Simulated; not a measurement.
# CoC2N2Se2, revPBE +U: a self-consistent calculation at fixed positions

Program: an electronic-structure code (development build), plane waves with its own PAW datasets. The cell is a slab in vacuum. It was generated, and needn't be a real material.

## Input

Lengths are in Å, energies in eV and positions fractional. Keys for the starting density, mixing and convergence are left out.

```yaml
crystal:
  lattice:
    - [3.864261, 0.0, 0.0]
    - [0.190736, -6.288746, 0.0]
    - [0.0, 0.0, 13.122623]
  atoms:
    - { symbol: Co, position: [0.934827, 0.021519, 0.046186], spin: 3.0 }
    - { symbol: C, position: [0.403283, 0.930482, 0.25923] }
    - { symbol: C, position: [0.91756, 0.358486, 0.234672] }
    - { symbol: "N", position: [0.395929, 0.01797, 0.334282] }
    - { symbol: "N", position: [0.924859, 0.260546, 0.155353] }
    - { symbol: Se, position: [0.432135, 0.805812, 0.141974] }
    - { symbol: Se, position: [0.895525, 0.476691, 0.351105] }
kpoints:
  mp_grid: { grid: [5, 3, 1], shift: [0.0, 0.5, 0.0] }
magnetization:
  spin_polarized: true
scf:
  occupations: { method: fermi_dirac, width: 0.0152 }
hamiltonian:
  pseudopotentials: { kind: paw }
  xc: revpbe
  hubbard:
    projectors: atomic
    sites: [{ species: Co, l: d, u: 4.81, j: 0.85 }]
total_charge: 2
basis:
  ecutwfc: 420
```

## Result

- Free energy: -17338.3277 eV per cell, -2476.9040 eV per atom (its zero depends on the PAW datasets)
- Energy extrapolated to zero smearing: -17338.3276 eV per cell
- Valence electrons: 65
- k-points at the start of the run: 8
- Spin: collinear
- Total spin moment of the cell: about 1.4 μB

Electrons near each atom are the smooth valence density's integral over a sphere (radii in Å: Co 1.39, C 1.06, N 1.02, Se 1.40). The spheres may overlap, only waves up to 11 Å⁻¹ are summed, and the values aren't ionic charges. The spin moments are the program's own, from other spheres that don't overlap.

| Atom | Electrons | Spin moment, μB |
|---|---|---|
| Co 1 | 15.57 | 2.57 |
| C 2 | 5.00 | 0.00 |
| C 3 | 4.69 | 0.05 |
| N 4 | 5.24 | -0.02 |
| N 5 | 5.15 | -0.15 |
| Se 6 | 15.25 | -0.01 |
| Se 7 | 14.87 | -0.22 |

Eigenvalues of the Hubbard occupation matrices (spin up; spin down):

- Co 1 3d: 0.99 1.00 1.00 1.00 1.00; 0.03 0.10 0.15 0.99 1.00

Long-wave Fourier components of the smooth valence density, as its integral over the cell times exp(-iG·r), in electrons:

| h k l | d, Å | Re | Im |
|---|---|---|---|
| 0 0 1 | 13.123 | 16.5 | -44.7 |
| 0 0 2 | 6.561 | -5.62 | -9.89 |
| 0 1 0 | 6.289 | 11.3 | 3.06 |
| 0 1 1 | 5.671 | 25.0 | 3.27 |
| 0 1 -1 | 5.671 | 19.6 | 6.68 |
| 0 1 2 | 4.540 | 20.6 | -20.8 |
| 0 1 -2 | 4.540 | 3.11 | 19.2 |
| 0 0 3 | 4.374 | 9.04 | -16.2 |
| 1 0 0 | 3.862 | 11.2 | 6.77 |
| 1 0 1 | 3.705 | 5.73 | -2.81 |
| 1 0 -1 | 3.705 | 0.38 | 2.87 |
| 0 1 3 | 3.591 | 1.52 | -16.5 |
| 0 1 -3 | 3.591 | -4.80 | -1.08 |
| 1 1 0 | 3.337 | 2.06 | -25.8 |

This state isn't known to be the ground state.
